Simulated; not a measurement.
# K2Al2Si2O8, PBE: a self-consistent calculation at fixed positions

Program: an electronic-structure code (development build), plane waves with its own PAW datasets. The cell is a slab in vacuum. It was generated, and needn't be a real material.

## Input

Lengths are in Å, energies in eV and positions fractional. Keys for the starting density, mixing and convergence are left out.

```yaml
crystal:
  lattice:
    - [4.90615, 0.0, 0.0]
    - [2.504491, 4.52542, 0.0]
    - [0.0, 0.0, 25.17638902]
  atoms:
    - { symbol: K, position: [0.996143, 0.017387, 0.46727772] }
    - { symbol: K, position: [0.037451, 0.004089, 0.63884742] }
    - { symbol: Al, position: [0.343172, 0.324112, 0.40030043] }
    - { symbol: Al, position: [0.695923, 0.685476, 0.57091771] }
    - { symbol: Si, position: [0.355858, 0.345671, 0.53375381] }
    - { symbol: Si, position: [0.676012, 0.668937, 0.35997786] }
    - { symbol: O, position: [0.637965, 0.392364, 0.38312673] }
    - { symbol: O, position: [0.989761, 0.631606, 0.37943939] }
    - { symbol: O, position: [0.406333, 0.986684, 0.3805575] }
    - { symbol: O, position: [0.030319, 0.59361, 0.55313708] }
    - { symbol: O, position: [0.643049, 0.37624, 0.55086091] }
    - { symbol: O, position: [0.430887, 0.997209, 0.55390302] }
    - { symbol: O, position: [0.335903, 0.351979, 0.46888785] }
    - { symbol: O, position: [0.700002, 0.688705, 0.64002214] }
kpoints:
  mp_grid: { grid: [4, 4, 1], shift: [0.5, 0.5, 0.0] }
magnetization:
  spin_polarized: false
scf:
  occupations: { method: fermi_dirac }
hamiltonian:
  pseudopotentials: { kind: paw }
  xc: pbe
basis:
  ecutwfc: 420
```

## Result

- Free energy: -9973.1508 eV per cell, -712.3679 eV per atom (its zero depends on the PAW datasets)
- Energy extrapolated to zero smearing: -9973.0290 eV per cell
- Valence electrons: 80
- k-points at the start of the run: 8
- Spin: not polarised

Electrons near each atom are the smooth valence density's integral over a sphere (radii in Å: K 1.40, Al 1.40, Si 1.40, O 0.95). The spheres may overlap, only waves up to 11 Å⁻¹ are summed, and the values aren't ionic charges.

| Atom | Electrons |
|---|---|
| K 1 | 7.85 |
| K 2 | 7.82 |
| Al 3 | 4.84 |
| Al 4 | 6.16 |
| Si 5 | 7.50 |
| Si 6 | 6.48 |
| O 7 | 5.89 |
| O 8 | 5.94 |
| O 9 | 5.91 |
| O 10 | 6.06 |
| O 11 | 5.94 |
| O 12 | 5.93 |
| O 13 | 5.92 |
| O 14 | 5.58 |

Long-wave Fourier components of the smooth valence density, as the integral over the cell of the density times exp(-iG·r), in electrons:

| h k l | d, Å | Re | Im |
|---|---|---|---|
| 0 0 1 | 25.176 | -65.6 | -0.51 |
| 0 0 2 | 12.588 | 31.4 | 0.65 |
| 0 0 3 | 8.392 | 2.45 | 0.43 |
| 0 0 4 | 6.294 | -18.8 | -3.64 |
| 0 0 5 | 5.035 | 14.6 | 8.80 |
| 0 1 0 | 4.525 | -0.68 | 0.38 |
| 0 1 1 | 4.454 | -2.36 | 6.21 |
| 0 1 -1 | 4.454 | 4.44 | -1.92 |
| 1 1 0 | 4.334 | -2.63 | -0.20 |
| 1 0 0 | 4.293 | -0.16 | 2.00 |
| 1 1 1 | 4.271 | 5.37 | -0.10 |
| 1 1 -1 | 4.271 | -1.79 | -4.10 |
| 0 1 2 | 4.259 | 3.31 | -11.9 |
| 0 1 -2 | 4.259 | -6.61 | -3.30 |

This state isn't known to be the ground state.
